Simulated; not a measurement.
# NiSbMn, r2SCAN: a self-consistent calculation at fixed positions

Program: an electronic-structure code (development build), plane waves with its own PAW datasets. The cell is strained, with displaced atoms. It was generated, and needn't be a real material.

## Input

Lengths are in Å, energies in eV and positions fractional. Keys for the starting density, mixing and convergence are left out.

```yaml
crystal:
  lattice:
    - [-0.007586, 2.974851, 2.97329]
    - [2.964802, -0.007613, 2.973316]
    - [2.95865, 2.968725, -0.001461]
  atoms:
    - { symbol: Ni, position: [0.499997, 0.505394, 0.508674] }
    - { symbol: Sb, position: [0.991846, 0.026822, 0.012895] }
    - { symbol: Mn, position: [0.201835, 0.294432, 0.254943] }
kpoints:
  mp_grid: { grid: [5, 5, 5], shift: [0.5, 0.5, 0.0] }
magnetization:
  spin_polarized: false
scf:
  occupations: { method: methfessel_paxton, width: 0.2541 }
  lower_state_search: "off"
hamiltonian:
  pseudopotentials: { kind: paw }
  xc: r2scan
basis:
  ecutwfc: 500
```

## Result

- Free energy: -16246.6587 eV per cell, -5415.5529 eV per atom (its zero depends on the PAW datasets)
- Energy extrapolated to zero smearing: -16246.6536 eV per cell
- Valence electrons: 48
- k-points at the start of the run: 63
- Spin: not polarised

Electrons near each atom are the smooth valence density's integral over a sphere (radii in Å: Ni 1.38, Sb 1.40, Mn 1.40). The spheres may overlap, only waves up to 11 Å⁻¹ are summed, and the values aren't ionic charges.

| Atom | Electrons |
|---|---|
| Ni 1 | 17.54 |
| Sb 2 | 13.28 |
| Mn 3 | 14.82 |

Long-wave Fourier components of the smooth valence density, as its integral over the cell times exp(-iG·r), in electrons:

| h k l | d, Å | Re | Im |
|---|---|---|---|
| 0 1 0 | 3.437 | -7.84 | -12.0 |
| 1 0 0 | 3.437 | -1.22 | -10.2 |
| 0 0 1 | 3.427 | -4.96 | -11.2 |
| 1 1 1 | 3.425 | -4.67 | 10.6 |
| 1 0 1 | 2.976 | 12.3 | -3.84 |
| 1 1 0 | 2.974 | 11.9 | -1.75 |
| 0 1 1 | 2.966 | 12.1 | -0.17 |
| 1 -1 0 | 2.105 | 23.6 | 6.04 |
| 0 1 -1 | 2.104 | 24.7 | -2.24 |
| 2 1 1 | 2.103 | 24.6 | 0.41 |
| 1 0 -1 | 2.100 | 24.5 | 3.99 |
| 1 2 1 | 2.099 | 24.1 | -5.74 |
| 1 1 2 | 2.096 | 24.5 | -3.55 |
| 1 -1 1 | 1.796 | -1.03 | -4.67 |

This state isn't known to be the ground state.
